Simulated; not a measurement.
# F6FeNb, revPBE0: a self-consistent calculation at fixed positions

Program: an electronic-structure code (development build), plane waves with its own PAW datasets. The cell is strained, with displaced atoms. It was generated, and needn't be a real material.

## Input

Lengths are in Å, energies in eV and positions fractional. Keys for the starting density, mixing and convergence are left out.

```yaml
crystal:
  lattice:
    - [5.482106, 0.070986, 0.020677]
    - [-2.679577, 4.786831, -0.05045]
    - [-2.702667, 1.531865, 4.65244]
  atoms:
    - { symbol: F, position: [0.400266, 0.29447, 0.236141] }
    - { symbol: F, position: [0.730427, 0.80785, 0.241386] }
    - { symbol: F, position: [0.164066, 0.675842, 0.249837] }
    - { symbol: F, position: [0.658509, 0.716719, 0.759302] }
    - { symbol: F, position: [0.234338, 0.148624, 0.747952] }
    - { symbol: F, position: [0.850731, 0.312266, 0.802042] }
    - { symbol: Fe, position: [0.987087, 0.031825, 0.952946] }
    - { symbol: Nb, position: [0.511991, 0.501254, 0.518472] }
kpoints:
  mp_grid: { grid: [2, 2, 2], shift: [0, 0, 0] }
magnetization:
  spin_polarized: false
scf:
  occupations: { method: fermi_dirac, width: 0.0268 }
hamiltonian:
  pseudopotentials: { kind: paw }
  xc: revpbe0
basis:
  ecutwfc: 420
```

## Result

The hybrid ran on the mesh above. Its free energy and density were then corrected to a 4×4×4 mesh, by adding the change that a revPBE run showed between the two meshes.

- Free energy: -13897.5212 eV per cell, -1737.1901 eV per atom (its zero depends on the PAW datasets)
- Valence electrons: 71
- k-points at the start of the run: 8
- Spin: not polarised

Electrons near each atom are the smooth valence density's integral over a sphere (radii in Å: F 0.96, Fe 1.40, Nb 1.40). The spheres may overlap, only waves up to 11 Å⁻¹ are summed, and the values aren't ionic charges.

| Atom | Electrons |
|---|---|
| F 1 | 6.73 |
| F 2 | 6.76 |
| F 3 | 6.73 |
| F 4 | 6.82 |
| F 5 | 6.78 |
| F 6 | 6.86 |
| Fe 7 | 16.08 |
| Nb 8 | 11.43 |

Long-wave Fourier components of the smooth valence density, as its integral over the cell times exp(-iG·r), in electrons:

| h k l | d, Å | Re | Im |
|---|---|---|---|
| 0 0 1 | 4.676 | 6.96 | 4.48 |
| 0 1 0 | 4.583 | 1.69 | -1.85 |
| 1 0 0 | 4.555 | 2.57 | 2.95 |
| 1 -1 -1 | 4.447 | 5.17 | -1.40 |
| 1 0 -1 | 3.974 | 27.6 | -3.73 |
| 0 1 1 | 3.941 | 29.7 | 1.04 |
| 1 -1 0 | 3.939 | 29.4 | 2.10 |
| 0 1 -1 | 2.859 | 6.53 | -8.15 |
| 1 0 1 | 2.833 | 11.0 | 7.47 |
| 1 1 0 | 2.804 | 7.89 | -2.94 |
| 1 -1 -2 | 2.793 | 8.96 | 2.57 |
| 1 -2 -1 | 2.742 | 2.96 | 2.11 |
| 2 -1 -1 | 2.740 | 0.97 | -1.02 |
| 1 -1 1 | 2.427 | 1.08 | 7.71 |

This state isn't known to be the ground state.
